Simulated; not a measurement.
# As2Dy2, r2SCAN: a self-consistent calculation at fixed positions

Program: an electronic-structure code (development build), plane waves with its own PAW datasets. The cell is a known structure type with other elements put in, at an estimated volume. It was generated, and needn't be a real material.

## Input

Lengths are in Å, energies in eV and positions fractional. Keys for the starting density, mixing and convergence are left out.

```yaml
crystal:
  lattice:
    - [3.46332359, 0.0, 2.92352287]
    - [0.0, 3.46332359, 0.0]
    - [3.46332359, 0.0, -2.92352287]
  atoms:
    - { symbol: As, position: [0.0, 0.5, 0.5] }
    - { symbol: As, position: [0.5, 0.5, 0.0] }
    - { symbol: Dy, position: [0.0, 0.0, 0.0], spin: 5.0 }
    - { symbol: Dy, position: [0.5, 0.0, 0.5], spin: 5.0 }
kpoints:
  mp_grid: { grid: [4, 5, 4], shift: [0.5, 0.5, 0.5] }
magnetization:
  spin_polarized: true
scf:
  occupations: { method: fermi_dirac }
hamiltonian:
  pseudopotentials: { kind: paw }
  xc: r2scan
basis:
  ecutwfc: 500
```

## Result

- Free energy: -30969.0187 eV per cell, -7742.2547 eV per atom (its zero depends on the PAW datasets)
- Energy extrapolated to zero smearing: -30968.9730 eV per cell
- Valence electrons: 70
- k-points at the start of the run: 18
- Spin: collinear
- Total spin moment of the cell: about 10.1 μB

Electrons near each atom are the smooth valence density's integral over a sphere (radii in Å: As 1.40, Dy 1.40). The spheres may overlap, only waves up to 11 Å⁻¹ are summed, and the values aren't ionic charges. The spin moments are the program's own, from other spheres that don't overlap.

| Atom | Electrons | Spin moment, μB |
|---|---|---|
| As 1 | 14.49 | -0.01 |
| As 2 | 14.49 | -0.01 |
| Dy 3 | 18.14 | 4.90 |
| Dy 4 | 18.14 | 4.90 |

Long-wave Fourier components of the smooth valence density, as its integral over the cell times exp(-iG·r), in electrons:

| h k l | d, Å | Re | Im |
|---|---|---|---|
| 1 0 1 | 3.463 | 5.65 | 0.00 |
| 0 1 0 | 3.463 | 5.64 | 0.00 |
| 1 0 -1 | 2.924 | 4.53 | 0.00 |
| 1 1 1 | 2.449 | 38.7 | 0.00 |
| 1 -1 1 | 2.449 | 38.7 | 0.00 |
| 2 0 0 | 2.234 | 35.4 | 0.00 |
| 0 0 2 | 2.234 | 35.4 | 0.00 |
| 1 1 -1 | 2.234 | 35.4 | 0.00 |
| 1 -1 -1 | 2.234 | 35.4 | 0.00 |
| 2 1 0 | 1.877 | 2.53 | 0.00 |
| 2 -1 0 | 1.877 | 2.53 | 0.00 |
| 0 1 2 | 1.877 | 2.53 | 0.00 |
| 0 1 -2 | 1.877 | 2.53 | 0.00 |
| 2 0 2 | 1.732 | 26.0 | 0.00 |

This state isn't known to be the ground state. An open f shell has many self-consistent states, and a run often ends in a higher one.
